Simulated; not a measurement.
# Co10Dy2, PBE: a self-consistent calculation at fixed positions

Program: an electronic-structure code (development build), plane waves with its own PAW datasets. The cell matches entry 1525429 of the Crystallography Open Database, at 0.991 times its volume per atom.

## Input

Lengths are in Å, energies in eV and positions fractional. Keys for the starting density, mixing and convergence are left out.

```yaml
crystal:
  lattice:
    - [2.44129791, 4.2284556, 0.0]
    - [-2.44129791, 4.2284556, 3.99521369]
    - [4.88259582, 0.0, 3.99521369]
  atoms:
    - { symbol: Co, position: [0.0, 0.0, 0.5], spin: 3.0 }
    - { symbol: Co, position: [0.5, 0.5, 0.0], spin: 3.0 }
    - { symbol: Co, position: [0.25, 0.25, 0.25], spin: 3.0 }
    - { symbol: Co, position: [0.75, 0.75, 0.75], spin: 3.0 }
    - { symbol: Co, position: [0.0, 0.5, 0.0], spin: 3.0 }
    - { symbol: Co, position: [0.5, 0.0, 0.5], spin: 3.0 }
    - { symbol: Co, position: [0.0, 0.6667, 0.3333], spin: 3.0 }
    - { symbol: Co, position: [0.5, 0.1667, 0.8333], spin: 3.0 }
    - { symbol: Co, position: [0.49995, 0.83335, 0.16665], spin: 3.0 }
    - { symbol: Co, position: [0.99995, 0.33335, 0.66665], spin: 3.0 }
    - { symbol: Dy, position: [0.0, 0.0, 0.0], spin: 5.0 }
    - { symbol: Dy, position: [0.5, 0.5, 0.5], spin: 5.0 }
kpoints:
  mp_grid: { grid: [4, 3, 3], shift: [0.0, 0.0, 0.0] }
magnetization:
  spin_polarized: true
scf:
  occupations: { method: gaussian, width: 0.0263 }
hamiltonian:
  pseudopotentials: { kind: paw }
  xc: pbe
basis:
  ecutwfc: 420
```

## Result

- Free energy: -72473.3332 eV per cell, -6039.4444 eV per atom (its zero depends on the PAW datasets)
- Energy extrapolated to zero smearing: -72473.3294 eV per cell
- Valence electrons: 210
- k-points at the start of the run: 19
- Spin: collinear

Electrons near each atom are the smooth valence density's integral over a sphere (radii in Å: Co 1.39, Dy 1.40). The spheres may overlap, only waves up to 11 Å⁻¹ are summed, and the values aren't ionic charges. The spin moments are the program's own, from other spheres that don't overlap.

| Atom | Electrons | Spin moment, μB |
|---|---|---|
| Co 1 | 16.94 | 1.61 |
| Co 2 | 16.94 | 1.61 |
| Co 3 | 16.93 | 1.62 |
| Co 4 | 16.93 | 1.62 |
| Co 5 | 16.94 | 1.61 |
| Co 6 | 16.94 | 1.61 |
| Co 7 | 16.91 | 1.60 |
| Co 8 | 16.91 | 1.60 |
| Co 9 | 16.91 | 1.60 |
| Co 10 | 16.91 | 1.60 |
| Dy 11 | 17.91 | 4.63 |
| Dy 12 | 17.91 | 4.63 |

Long-wave Fourier components of the smooth valence density, as its integral over the cell times exp(-iG·r), in electrons:

| h k l | d, Å | Re | Im |
|---|---|---|---|
| 1 1 0 | 4.229 | -27.1 | 0.00 |
| 0 1 -1 | 4.229 | -27.1 | 0.01 |
| 1 0 1 | 4.229 | -27.1 | -0.01 |
| 0 1 1 | 3.995 | 1.60 | 0.00 |
| 1 0 -1 | 2.904 | 24.5 | 0.00 |
| 1 2 1 | 2.904 | 24.6 | 0.00 |
| 0 0 2 | 2.904 | 24.6 | -0.01 |
| 0 2 0 | 2.904 | 24.6 | 0.01 |
| 1 1 2 | 2.904 | 24.5 | -0.01 |
| 1 -1 0 | 2.904 | 24.5 | -0.01 |
| 1 2 -1 | 2.441 | 43.4 | -0.01 |
| 2 1 1 | 2.441 | 43.4 | 0.01 |
| 1 -1 2 | 2.441 | 43.4 | 0.03 |
| 2 2 0 | 2.114 | 58.1 | 0.00 |

This state isn't known to be the ground state. An open f shell has many self-consistent states, and a run often ends in a higher one.
